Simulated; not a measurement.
# Cu2Ga2S4, a composed functional: a self-consistent calculation at fixed positions

Program: an electronic-structure code (development build), plane waves with its own PAW datasets. The cell is disordered. It was generated, and needn't be a real material.

## Input

Lengths are in Å, energies in eV and positions fractional. Keys for the starting density, mixing and convergence are left out.

```yaml
crystal:
  lattice:
    - [5.888155, -0.292542, -0.837091]
    - [0.927873, 5.235065, -1.893111]
    - [-0.392501, -0.70408, 5.660076]
  atoms:
    - { symbol: Cu, position: [0.692602, 0.653146, 0.629522] }
    - { symbol: Cu, position: [0.839653, 0.578173, 0.1259] }
    - { symbol: Ga, position: [0.119795, 0.923472, 0.876909] }
    - { symbol: Ga, position: [0.460515, 0.259119, 0.764349] }
    - { symbol: S, position: [0.001209, 0.176677, 0.552037] }
    - { symbol: S, position: [0.38694, 0.801767, 0.265071] }
    - { symbol: S, position: [0.600723, 0.137883, 0.203737] }
    - { symbol: S, position: [0.245879, 0.481443, 0.429737] }
kpoints:
  mp_grid: { grid: [3, 4, 4], shift: [0.5, 0.0, 0.5] }
magnetization:
  spin_polarized: false
scf:
  occupations: { method: fermi_dirac }
  lower_state_search: "off"
hamiltonian:
  pseudopotentials: { kind: paw }
  xc:
    exchange: { pbe: { weight: 1.0, kappa: 0.595, mu: 0.1325 } }
    correlation: { pbe: { weight: 1.0, beta: 0.0747 } }
basis:
  ecutwfc: 420
```

## Result

- Free energy: -24171.4990 eV per cell, -3021.4374 eV per atom (its zero depends on the PAW datasets)
- Energy extrapolated to zero smearing: -24171.4261 eV per cell
- Valence electrons: 88
- k-points at the start of the run: 24
- Spin: not polarised

Electrons near each atom are the smooth valence density's integral over a sphere (radii in Å: Cu 1.40, Ga 1.40, S 1.32). The spheres may overlap, only waves up to 11 Å⁻¹ are summed, and the values aren't ionic charges.

| Atom | Electrons |
|---|---|
| Cu 1 | 17.99 |
| Cu 2 | 17.90 |
| Ga 3 | 11.56 |
| Ga 4 | 11.59 |
| S 5 | 4.97 |
| S 6 | 5.00 |
| S 7 | 4.97 |
| S 8 | 5.00 |

Long-wave Fourier components of the smooth valence density, as the integral over the cell of the density times exp(-iG·r), in electrons:

| h k l | d, Å | Re | Im |
|---|---|---|---|
| 1 0 0 | 5.813 | -2.12 | 15.4 |
| 0 0 1 | 5.031 | 1.84 | 9.94 |
| 0 1 0 | 5.001 | -13.7 | 12.4 |
| 0 1 -1 | 4.737 | 0.84 | -6.62 |
| 1 1 -1 | 4.130 | 3.41 | -4.23 |
| 1 0 -1 | 4.107 | 5.91 | 6.34 |
| 1 1 0 | 3.957 | -12.9 | -13.3 |
| 1 -1 0 | 3.645 | 16.0 | -30.9 |
| 1 0 1 | 3.560 | 14.3 | -10.3 |
| 1 -1 1 | 3.339 | -1.98 | 1.26 |
| 0 1 1 | 2.956 | 7.20 | 7.52 |
| 2 0 0 | 2.906 | -7.45 | -1.28 |
| 0 1 -2 | 2.793 | -14.5 | -19.5 |
| 0 2 -1 | 2.778 | 15.5 | 19.9 |

This state isn't known to be the ground state.
